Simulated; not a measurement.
# TmP2, PBE: a self-consistent calculation at fixed positions

Program: an electronic-structure code (development build), plane waves with its own PAW datasets. The cell is a known structure type with other elements put in, at an estimated volume. It was generated, and needn't be a real material.

## Input

Lengths are in Å, energies in eV and positions fractional. Keys for the starting density, mixing and convergence are left out.

```yaml
crystal:
  lattice:
    - [0.0, 2.956527, 2.956527]
    - [2.956527, 0.0, 2.956527]
    - [2.956527, 2.956527, 0.0]
  atoms:
    - { symbol: Tm, position: [0.0, 0.0, 0.0] }
    - { symbol: P, position: [0.25, 0.25, 0.25] }
    - { symbol: P, position: [0.75, 0.75, 0.75] }
kpoints:
  mp_grid: { grid: [5, 5, 5], shift: [0.0, 0.0, 0.0] }
magnetization:
  spin_polarized: false
scf:
  occupations: { method: fermi_dirac, width: 0.0518 }
  lower_state_search: "off"
hamiltonian:
  pseudopotentials: { kind: paw }
  xc: pbe
basis:
  ecutwfc: 420
```

## Result

- Free energy: -14422.9203 eV per cell, -4807.6401 eV per atom (its zero depends on the PAW datasets)
- Energy extrapolated to zero smearing: -14422.9016 eV per cell
- Valence electrons: 33
- k-points at the start of the run: 10
- Spin: not polarised

Electrons near each atom are the smooth valence density's integral over a sphere (radii in Å: Tm 1.40, P 1.39). The spheres may overlap, only waves up to 11 Å⁻¹ are summed, and the values aren't ionic charges.

| Atom | Electrons |
|---|---|
| Tm 1 | 21.61 |
| P 2 | 4.72 |
| P 3 | 4.72 |

Long-wave Fourier components of the smooth valence density, as its integral over the cell times exp(-iG·r), in electrons:

| h k l | d, Å | Re | Im |
|---|---|---|---|
| 0 0 1 | 3.414 | 16.9 | 0.00 |
| 0 1 0 | 3.414 | 16.9 | 0.00 |
| 1 0 0 | 3.414 | 16.9 | 0.00 |
| 1 1 1 | 3.414 | 16.9 | 0.00 |
| 0 1 1 | 2.957 | 12.2 | 0.00 |
| 1 0 1 | 2.957 | 12.2 | 0.00 |
| 1 1 0 | 2.957 | 12.2 | 0.00 |
| 0 1 -1 | 2.091 | 12.9 | 0.00 |
| 1 0 -1 | 2.091 | 12.9 | 0.00 |
| 1 1 2 | 2.091 | 12.9 | 0.00 |
| 1 2 1 | 2.091 | 12.9 | 0.00 |
| 1 -1 0 | 2.091 | 12.9 | 0.00 |
| 2 1 1 | 2.091 | 12.9 | 0.00 |
| 0 1 2 | 1.783 | 10.2 | 0.00 |

This state isn't known to be the ground state.
